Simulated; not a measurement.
# C4O4, a composed functional: a self-consistent calculation at fixed positions

Program: an electronic-structure code (development build), plane waves with its own PAW datasets. The cell is strained, with displaced atoms. It was generated, and needn't be a real material.

## Input

Lengths are in Å, energies in eV and positions fractional. Keys for the starting density, mixing and convergence are left out.

```yaml
crystal:
  lattice:
    - [5.55758909, -0.00985933, 0.0181741]
    - [-0.00985933, 5.75777234, 0.03694539]
    - [0.0181741, 0.03694539, 5.55911015]
  atoms:
    - { symbol: C, position: [0.9577406, 0.96241534, 0.96434803] }
    - { symbol: C, position: [0.53874598, 0.04898045, 0.4658523] }
    - { symbol: C, position: [0.45927768, 0.54327302, 0.03471503] }
    - { symbol: C, position: [0.04169253, 0.4559789, 0.55035604] }
    - { symbol: O, position: [0.06423462, 0.06199458, 0.07753631] }
    - { symbol: O, position: [0.42048026, 0.92934524, 0.57677993] }
    - { symbol: O, position: [0.56693622, 0.44296506, 0.93606931] }
    - { symbol: O, position: [0.93140602, 0.56977305, 0.43323108] }
kpoints:
  mp_grid: { grid: [3, 3, 3], shift: [0.0, 0.0, 0.5] }
magnetization:
  spin_polarized: false
scf:
  occupations: { method: gaussian, width: 0.1762 }
  lower_state_search: "off"
hamiltonian:
  pseudopotentials: { kind: paw }
  xc: { exchange: { slater: 0.79, b88: 0.21 }, correlation: lda }
basis:
  ecutwfc: 420
```

## Result

- Free energy: -3211.5546 eV per cell, -401.4443 eV per atom (its zero depends on the PAW datasets)
- Energy extrapolated to zero smearing: -3211.5546 eV per cell
- Valence electrons: 40
- k-points at the start of the run: 14
- Spin: not polarised

Electrons near each atom are the smooth valence density's integral over a sphere (radii in Å: C 1.06, O 0.95). The spheres may overlap, only waves up to 11 Å⁻¹ are summed, and the values aren't ionic charges.

| Atom | Electrons |
|---|---|
| C 1 | 5.26 |
| C 2 | 4.75 |
| C 3 | 5.54 |
| C 4 | 4.86 |
| O 5 | 6.17 |
| O 6 | 5.99 |
| O 7 | 6.27 |
| O 8 | 6.03 |

Long-wave Fourier components of the smooth valence density, as its integral over the cell times exp(-iG·r), in electrons:

| h k l | d, Å | Re | Im |
|---|---|---|---|
| 0 1 0 | 5.757 | -0.09 | 0.47 |
| 0 0 1 | 5.559 | 0.15 | 0.23 |
| 1 0 0 | 5.558 | 0.18 | -0.29 |
| 0 1 1 | 4.025 | -0.38 | -4.24 |
| 1 -1 0 | 4.006 | 0.42 | -4.72 |
| 1 1 0 | 3.991 | 0.72 | -4.96 |
| 0 1 -1 | 3.973 | 0.12 | -3.77 |
| 1 0 1 | 3.943 | -0.07 | -4.61 |
| 1 0 -1 | 3.917 | -0.61 | 5.37 |
| 1 1 1 | 3.264 | 22.3 | 0.43 |
| 1 -1 -1 | 3.256 | 22.3 | 2.36 |
| 1 -1 1 | 3.243 | 21.8 | -1.00 |
| 1 1 -1 | 3.221 | 21.5 | -0.37 |
| 0 2 0 | 2.879 | 18.4 | -0.40 |

This state isn't known to be the ground state.
